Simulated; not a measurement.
# Rh4Ge4Nb4, r2SCAN: a self-consistent calculation at fixed positions

Program: an electronic-structure code (development build), plane waves with its own PAW datasets. The cell is a known structure type with other elements put in, at an estimated volume. It was generated, and needn't be a real material.

## Input

Lengths are in Å, energies in eV and positions fractional. Keys for the starting density, mixing and convergence are left out.

```yaml
crystal:
  lattice:
    - [6.504747, 0.0, 0.0]
    - [0.0, 3.818581, 0.0]
    - [0.0, 0.0, 7.430062]
  atoms:
    - { symbol: Rh, position: [0.1456, 0.25, 0.5617] }
    - { symbol: Rh, position: [0.3544, 0.75, 0.0617] }
    - { symbol: Rh, position: [0.6456, 0.25, 0.9383] }
    - { symbol: Rh, position: [0.8544, 0.75, 0.4383] }
    - { symbol: Ge, position: [0.7693, 0.25, 0.6284] }
    - { symbol: Ge, position: [0.7307, 0.75, 0.1284] }
    - { symbol: Ge, position: [0.2693, 0.25, 0.8716] }
    - { symbol: Ge, position: [0.2307, 0.75, 0.3716] }
    - { symbol: Nb, position: [0.0257, 0.25, 0.1735] }
    - { symbol: Nb, position: [0.4743, 0.75, 0.6735] }
    - { symbol: Nb, position: [0.5257, 0.25, 0.3265] }
    - { symbol: Nb, position: [0.9743, 0.75, 0.8265] }
kpoints:
  mp_grid: { grid: [3, 5, 3], shift: [0.0, 0.5, 0.5] }
magnetization:
  spin_polarized: false
scf:
  occupations: { method: methfessel_paxton, width: 0.0929 }
  lower_state_search: "off"
hamiltonian:
  pseudopotentials: { kind: paw }
  xc: r2scan
basis:
  ecutwfc: 500
```

## Result

- Free energy: -61135.2055 eV per cell, -5094.6005 eV per atom (its zero depends on the PAW datasets)
- Energy extrapolated to zero smearing: -61135.2069 eV per cell
- Valence electrons: 176
- k-points at the start of the run: 12
- Spin: not polarised

Electrons near each atom are the smooth valence density's integral over a sphere (radii in Å: Rh 1.40, Ge 1.40, Nb 1.40). The spheres may overlap, only waves up to 11 Å⁻¹ are summed, and the values aren't ionic charges.

| Atom | Electrons |
|---|---|
| Rh 1 | 16.60 |
| Rh 2 | 16.60 |
| Rh 3 | 16.60 |
| Rh 4 | 16.60 |
| Ge 5 | 13.66 |
| Ge 6 | 13.66 |
| Ge 7 | 13.66 |
| Ge 8 | 13.66 |
| Nb 9 | 11.23 |
| Nb 10 | 11.23 |
| Nb 11 | 11.23 |
| Nb 12 | 11.23 |

Long-wave Fourier components of the smooth valence density, as its integral over the cell times exp(-iG·r), in electrons:

| h k l | d, Å | Re | Im |
|---|---|---|---|
| 1 0 1 | 4.894 | -17.8 | 0.00 |
| 1 0 -1 | 4.894 | -17.8 | 0.00 |
| 0 0 2 | 3.715 | 15.0 | 0.00 |
| 0 1 1 | 3.396 | 20.7 | 0.00 |
| 0 1 -1 | 3.396 | -20.7 | 0.00 |
| 2 0 0 | 3.252 | -23.3 | 0.00 |
| 1 0 2 | 3.226 | 10.9 | 0.00 |
| 1 0 -2 | 3.226 | -10.9 | 0.00 |
| 1 1 1 | 3.011 | 2.94 | 0.00 |
| 1 1 -1 | 3.011 | 2.94 | 0.00 |
| 1 -1 1 | 3.011 | -2.94 | 0.00 |
| 1 -1 -1 | 3.011 | -2.94 | 0.00 |
| 2 0 1 | 2.979 | 1.42 | 0.00 |
| 2 0 -1 | 2.979 | -1.42 | 0.00 |

This state isn't known to be the ground state.
